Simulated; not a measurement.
# Ag2Se4Al2, r2SCAN: a self-consistent calculation at fixed positions

Program: an electronic-structure code (development build), plane waves with its own PAW datasets. The cell is a crystal's, with a point defect. It was generated, and needn't be a real material. It carries a charge of -1 e.

## Input

Lengths are in Å, energies in eV and positions fractional. Keys for the starting density, mixing and convergence are left out.

```yaml
crystal:
  lattice:
    - [0.140122, 5.997081, -0.084584]
    - [6.077713, 0.140122, -0.098753]
    - [3.198038, 3.144934, -5.394815]
  atoms:
    - { symbol: Ag, position: [0.012367, 0.988657, 0.984115] }
    - { symbol: Se, position: [0.779373, 0.290848, 0.458134] }
    - { symbol: Ag, position: [0.367744, 0.41587, 0.724715] }
    - { symbol: Se, position: [0.569637, 0.113078, 0.255656] }
    - { symbol: Se, position: [0.860798, 0.838134, 0.733662] }
    - { symbol: Se, position: [0.129506, 0.612303, 0.298503] }
    - { symbol: Al, position: [0.481667, 0.532902, 0.006369] }
    - { symbol: Al, position: [0.298097, 0.760636, 0.503003] }
kpoints:
  mp_grid: { grid: [4, 4, 4], shift: [0.0, 0.0, 0.5] }
magnetization:
  spin_polarized: false
scf:
  occupations: { method: fermi_dirac }
  lower_state_search: "off"
hamiltonian:
  pseudopotentials: { kind: paw }
  xc: r2scan
total_charge: -1
basis:
  ecutwfc: 500
```

## Result

- Free energy: -38191.7800 eV per cell, -4773.9725 eV per atom (its zero depends on the PAW datasets)
- Energy extrapolated to zero smearing: -38191.7302 eV per cell
- Valence electrons: 109
- k-points at the start of the run: 32
- Spin: not polarised

Electrons near each atom are the smooth valence density's integral over a sphere (radii in Å: Ag 1.40, Se 1.40, Al 1.40). The spheres may overlap, only waves up to 11 Å⁻¹ are summed, and the values aren't ionic charges.

| Atom | Electrons |
|---|---|
| Ag 1 | 18.05 |
| Se 2 | 15.09 |
| Ag 3 | 18.36 |
| Se 4 | 15.32 |
| Se 5 | 15.24 |
| Se 6 | 15.25 |
| Al 7 | 2.23 |
| Al 8 | 2.94 |

Long-wave Fourier components of the smooth valence density, as the integral over the cell of the density times exp(-iG·r), in electrons:

| h k l | d, Å | Re | Im |
|---|---|---|---|
| 0 1 1 | 5.342 | 14.5 | 5.83 |
| 0 0 1 | 5.300 | -5.74 | 1.02 |
| 1 0 1 | 5.277 | 12.6 | -6.91 |
| 0 1 0 | 5.196 | 4.36 | -6.74 |
| 1 0 0 | 5.155 | 11.5 | 4.92 |
| 1 1 1 | 4.365 | -0.15 | 1.22 |
| 1 -1 0 | 4.170 | 4.16 | -1.84 |
| 1 1 2 | 3.443 | 31.9 | -41.8 |
| 1 1 0 | 3.300 | 19.0 | 40.9 |
| 1 -1 -1 | 3.282 | 30.4 | -52.2 |
| 1 -1 1 | 3.272 | 21.6 | 48.3 |
| 0 1 2 | 3.097 | 14.6 | -10.2 |
| 1 0 2 | 3.080 | 16.5 | 18.9 |
| 0 2 1 | 3.035 | -18.9 | -1.06 |

This state isn't known to be the ground state.
